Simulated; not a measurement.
# FAl2O6Cl, PBE: a self-consistent calculation at fixed positions

Program: an electronic-structure code (development build), plane waves with its own PAW datasets. The cell is a known structure type with other elements put in, at an estimated volume. It was generated, and needn't be a real material.

## Input

Lengths are in Å, energies in eV and positions fractional. Keys for the starting density, mixing and convergence are left out.

```yaml
crystal:
  lattice:
    - [5.067751, 0.0, 0.0]
    - [-2.533875, 4.388804, 0.0]
    - [0.0, 0.0, 7.111394]
  atoms:
    - { symbol: F, position: [0.0, 0.0, 0.0] }
    - { symbol: Al, position: [0.3333, 0.6667, 0.0] }
    - { symbol: Al, position: [0.6667, 0.3333, 0.0] }
    - { symbol: O, position: [0.0, 0.63615, 0.1334] }
    - { symbol: O, position: [0.36385, 0.36385, 0.1334] }
    - { symbol: O, position: [0.63615, 0.0, 0.1334] }
    - { symbol: O, position: [0.36385, 0.0, 0.8666] }
    - { symbol: O, position: [0.63615, 0.63615, 0.8666] }
    - { symbol: O, position: [0.0, 0.36385, 0.8666] }
    - { symbol: Cl, position: [0.0, 0.0, 0.5] }
kpoints:
  mp_grid: { grid: [4, 4, 3], shift: [0.0, 0.0, 0.5] }
magnetization:
  spin_polarized: false
scf:
  occupations: { method: gaussian, width: 0.0864 }
  lower_state_search: "off"
hamiltonian:
  pseudopotentials: { kind: paw }
  xc: pbe
basis:
  ecutwfc: 420
```

## Result

- Free energy: -6353.5500 eV per cell, -635.3550 eV per atom (its zero depends on the PAW datasets)
- Energy extrapolated to zero smearing: -6353.5122 eV per cell
- Valence electrons: 56
- k-points at the start of the run: 17
- Spin: not polarised

Electrons near each atom are the smooth valence density's integral over a sphere (radii in Å: F 0.96, Al 1.40, O 0.95, Cl 1.28). The spheres may overlap, only waves up to 11 Å⁻¹ are summed, and the values aren't ionic charges.

| Atom | Electrons |
|---|---|
| F 1 | 6.36 |
| Al 2 | 4.16 |
| Al 3 | 4.16 |
| O 4 | 5.50 |
| O 5 | 5.50 |
| O 6 | 5.50 |
| O 7 | 5.50 |
| O 8 | 5.50 |
| O 9 | 5.50 |
| Cl 10 | 5.77 |

Long-wave Fourier components of the smooth valence density, as its integral over the cell times exp(-iG·r), in electrons:

| h k l | d, Å | Re | Im |
|---|---|---|---|
| 0 0 1 | 7.111 | 27.4 | 0.00 |
| 0 1 0 | 4.389 | 6.49 | 0.00 |
| 1 0 0 | 4.389 | 6.49 | 0.00 |
| 1 -1 0 | 4.389 | 6.49 | 0.00 |
| 0 1 1 | 3.735 | -1.54 | 0.00 |
| 0 1 -1 | 3.735 | -1.54 | 0.00 |
| 1 0 1 | 3.735 | -1.54 | 0.00 |
| 1 0 -1 | 3.735 | -1.54 | 0.00 |
| 1 -1 1 | 3.735 | -1.54 | 0.00 |
| 1 -1 -1 | 3.735 | -1.54 | 0.00 |
| 0 0 2 | 3.556 | 8.43 | 0.00 |
| 0 1 2 | 2.763 | 7.85 | 0.00 |
| 0 1 -2 | 2.763 | 7.85 | 0.00 |
| 1 0 2 | 2.763 | 7.85 | 0.00 |

This state isn't known to be the ground state.
